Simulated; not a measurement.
# COH2, r2SCAN: a self-consistent calculation at fixed positions

Program: an electronic-structure code (development build), plane waves with its own PAW datasets. The system is an isolated atom, molecule or cluster in a periodic box.

## Input

Lengths are in Å, energies in eV and positions fractional. Keys for the starting density, mixing and convergence are left out.

```yaml
crystal:
  lattice:
    - [9.819478, 0.0, 0.0]
    - [0.0, 8.772127, 0.0]
    - [0.0, 0.0, 9.129227]
  atoms:
    - { symbol: C, position: [0.536424599, 0.536334603, 0.52671629], spin: 1.0 }
    - { symbol: O, position: [0.400345405, 0.582050619, 0.484415414], spin: 1.0 }
    - { symbol: H, position: [0.529257459, 0.417949381, 0.56418639] }
    - { symbol: H, position: [0.599654595, 0.548441478, 0.43581361] }
kpoints:
  mp_grid: { grid: [1, 1, 1], shift: [0.0, 0.0, 0.0] }
magnetization:
  spin_polarized: true
scf:
  occupations: { method: gaussian, width: 0.1074 }
hamiltonian:
  pseudopotentials: { kind: paw }
  xc: r2scan
basis:
  ecutwfc: 500
```

## Result

- Free energy: -848.1844 eV per cell, -212.0461 eV per atom (its zero depends on the PAW datasets)
- Energy extrapolated to zero smearing: -848.1844 eV per cell
- Valence electrons: 12
- k-points at the start of the run: 1
- Spin: collinear
- Total spin moment of the cell: about 0.0 μB

Electrons near each atom are the smooth valence density's integral over a sphere (radii in Å: C 1.06, O 0.95, H 0.66). The spheres may overlap, only waves up to 11 Å⁻¹ are summed, and the values aren't ionic charges. The spin moments are the program's own, from other spheres that don't overlap.

| Atom | Electrons | Spin moment, μB |
|---|---|---|
| C 1 | 4.28 | -0.08 |
| O 2 | 5.53 | 0.27 |
| H 3 | 0.86 | 0.00 |
| H 4 | 0.93 | 0.00 |

Long-wave Fourier components of the smooth valence density, as its integral over the cell times exp(-iG·r), in electrons:

| h k l | d, Å | Re | Im |
|---|---|---|---|
| 1 0 0 | 9.819 | -10.1 | -2.07 |
| 0 0 1 | 9.129 | -11.2 | 0.03 |
| 0 1 0 | 8.772 | -10.3 | 3.63 |
| 1 0 1 | 6.686 | 9.04 | 1.88 |
| 1 0 -1 | 6.686 | 9.71 | 2.18 |
| 1 1 0 | 6.542 | 10.1 | -1.28 |
| 1 -1 0 | 6.542 | 7.25 | 4.48 |
| 0 1 1 | 6.325 | 10.1 | -3.52 |
| 0 1 -1 | 6.325 | 9.23 | -3.38 |
| 1 1 1 | 5.318 | -9.60 | 1.21 |
| 1 1 -1 | 5.318 | -9.41 | 1.09 |
| 1 -1 1 | 5.318 | -6.12 | -4.06 |
| 1 -1 -1 | 5.318 | -7.36 | -4.60 |
| 2 0 0 | 4.910 | 5.44 | 2.77 |

This state isn't known to be the ground state.
